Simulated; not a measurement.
# NpSb, r2SCANh: a self-consistent calculation at fixed positions

Program: an electronic-structure code (development build), plane waves with its own PAW datasets. The cell matches entry 1538581 of the Crystallography Open Database, at 1.048 times its volume per atom.

## Input

Lengths are in Å, energies in eV and positions fractional. Keys for the starting density, mixing and convergence are left out.

```yaml
crystal:
  lattice:
    - [0.0, 3.176626, 3.176626]
    - [3.176626, 0.0, 3.176626]
    - [3.176626, 3.176626, 0.0]
  atoms:
    - { symbol: Np, position: [0.0, 0.0, 0.0], spin: 3.0 }
    - { symbol: Sb, position: [0.5, 0.5, 0.5], spin: 0.0 }
kpoints:
  mp_grid: { grid: [3, 3, 3], shift: [0, 0, 0] }
magnetization:
  spin_polarized: true
scf:
  occupations: { method: fermi_dirac }
hamiltonian:
  pseudopotentials: { kind: paw }
  xc: r2scanh
basis:
  ecutwfc: 500
```

## Result

The hybrid ran on the mesh above. Its free energy and density were then corrected to a 5×5×5 mesh, by adding the change that an r2SCAN run showed between the two meshes.

- Free energy: -21071.1696 eV per cell, -10535.5848 eV per atom (its zero depends on the PAW datasets)
- Valence electrons: 30
- Spin: collinear
- Total spin moment of the cell: about 4.0 μB

Electrons near each atom are the smooth valence density's integral over a sphere (radii in Å: Np 1.40, Sb 1.40). The spheres may overlap, only waves up to 11 Å⁻¹ are summed, and the values aren't ionic charges. The spin moments are the program's own, from other spheres that don't overlap.

| Atom | Electrons | Spin moment, μB |
|---|---|---|
| Np 1 | 11.98 | 3.83 |
| Sb 2 | 13.36 | -0.17 |

Long-wave Fourier components of the smooth valence density, as the integral over the cell of the density times exp(-iG·r), in electrons:

| h k l | d, Å | Re | Im |
|---|---|---|---|
| 0 0 1 | 3.668 | -2.12 | 0.00 |
| 0 1 0 | 3.668 | -2.11 | 0.00 |
| 1 0 0 | 3.668 | -2.11 | 0.00 |
| 1 1 1 | 3.668 | -2.11 | 0.00 |
| 0 1 1 | 3.177 | 16.4 | 0.00 |
| 1 0 1 | 3.177 | 16.4 | 0.00 |
| 1 1 0 | 3.177 | 16.4 | 0.00 |
| 0 1 -1 | 2.246 | 10.6 | 0.00 |
| 1 0 -1 | 2.246 | 10.6 | 0.00 |
| 1 1 2 | 2.246 | 10.6 | 0.00 |
| 1 2 1 | 2.246 | 10.6 | 0.00 |
| 1 -1 0 | 2.246 | 10.6 | 0.00 |
| 2 1 1 | 2.246 | 10.6 | 0.00 |
| 1 1 -1 | 1.916 | -2.76 | 0.00 |

This state isn't known to be the ground state. The atoms' spin moments are those before the correction to the finer mesh. An open f shell has many self-consistent states, and a run often ends in a higher one.
